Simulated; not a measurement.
# Tl2IrAuP2Se6, a composed functional: a self-consistent calculation at fixed positions

Program: an electronic-structure code (development build), plane waves with its own PAW datasets. The cell is a crystal's, with a point defect. It was generated, and needn't be a real material.

## Input

Lengths are in Å, energies in eV and positions fractional. Keys for the starting density, mixing and convergence are left out.

```yaml
crystal:
  lattice:
    - [5.882627, 3.442411, -0.096704]
    - [5.977239, -3.60398, -0.013422]
    - [-1.764467, -3.414041, -7.114431]
  atoms:
    - { symbol: Tl, position: [0.071763, 0.27403, 0.776195] }
    - { symbol: Tl, position: [0.961609, 0.70739, 0.232192] }
    - { symbol: Ir, position: [0.238802, 0.750314, 0.007596] }
    - { symbol: Au, position: [0.763627, 0.226606, 0.998895] }
    - { symbol: P, position: [0.362166, 0.05016, 0.338016] }
    - { symbol: P, position: [0.630215, 0.97777, 0.650501] }
    - { symbol: Se, position: [0.401797, 0.25855, 0.175721] }
    - { symbol: Se, position: [0.583425, 0.755873, 0.816865] }
    - { symbol: Se, position: [0.992322, 0.824035, 0.679591] }
    - { symbol: Se, position: [0.512044, 0.69183, 0.318757] }
    - { symbol: Se, position: [0.016435, 0.190779, 0.340667] }
    - { symbol: Se, position: [0.49302, 0.320005, 0.685387] }
kpoints:
  mp_grid: { grid: [4, 3, 3], shift: [0.0, 0.5, 0.5] }
magnetization:
  spin_polarized: false
scf:
  occupations: { method: cold, width: 0.0377 }
  lower_state_search: "off"
hamiltonian:
  pseudopotentials: { kind: paw }
  xc: { exchange: slater, correlation: pbe }
basis:
  ecutwfc: 420
```

## Result

- Free energy: -79936.4606 eV per cell, -6661.3717 eV per atom (its zero depends on the PAW datasets)
- Energy extrapolated to zero smearing: -79936.4602 eV per cell
- Valence electrons: 168
- k-points at the start of the run: 19
- Spin: not polarised

Electrons near each atom are the smooth valence density's integral over a sphere (radii in Å: Tl 1.40, Ir 1.40, Au 1.40, P 1.39, Se 1.40). The spheres may overlap, only waves up to 11 Å⁻¹ are summed, and the values aren't ionic charges.

| Atom | Electrons |
|---|---|
| Tl 1 | 11.12 |
| Tl 2 | 11.12 |
| Ir 3 | 15.78 |
| Au 4 | 17.82 |
| P 5 | 5.24 |
| P 6 | 5.17 |
| Se 7 | 15.04 |
| Se 8 | 14.89 |
| Se 9 | 15.24 |
| Se 10 | 15.10 |
| Se 11 | 15.14 |
| Se 12 | 15.19 |

Long-wave Fourier components of the smooth valence density, as its integral over the cell times exp(-iG·r), in electrons:

| h k l | d, Å | Re | Im |
|---|---|---|---|
| 0 0 1 | 7.171 | 17.7 | 0.52 |
| 0 1 0 | 5.901 | 5.43 | -2.72 |
| 1 1 0 | 5.761 | 17.6 | 1.65 |
| 1 0 -1 | 5.710 | 7.86 | 1.84 |
| 0 1 1 | 5.317 | -7.46 | 1.36 |
| 1 0 0 | 5.312 | -6.32 | -1.67 |
| 1 1 -1 | 5.120 | 28.1 | 1.84 |
| 0 1 -1 | 4.050 | 2.63 | -3.84 |
| 1 1 1 | 4.049 | 3.96 | 5.68 |
| 1 0 -2 | 3.928 | 10.7 | 1.60 |
| 0 0 2 | 3.586 | -36.2 | 1.07 |
| 1 0 1 | 3.555 | -14.7 | 0.18 |
| 1 -1 -1 | 3.522 | -27.7 | -1.24 |
| 0 1 2 | 3.515 | -5.19 | -3.23 |

This state isn't known to be the ground state.
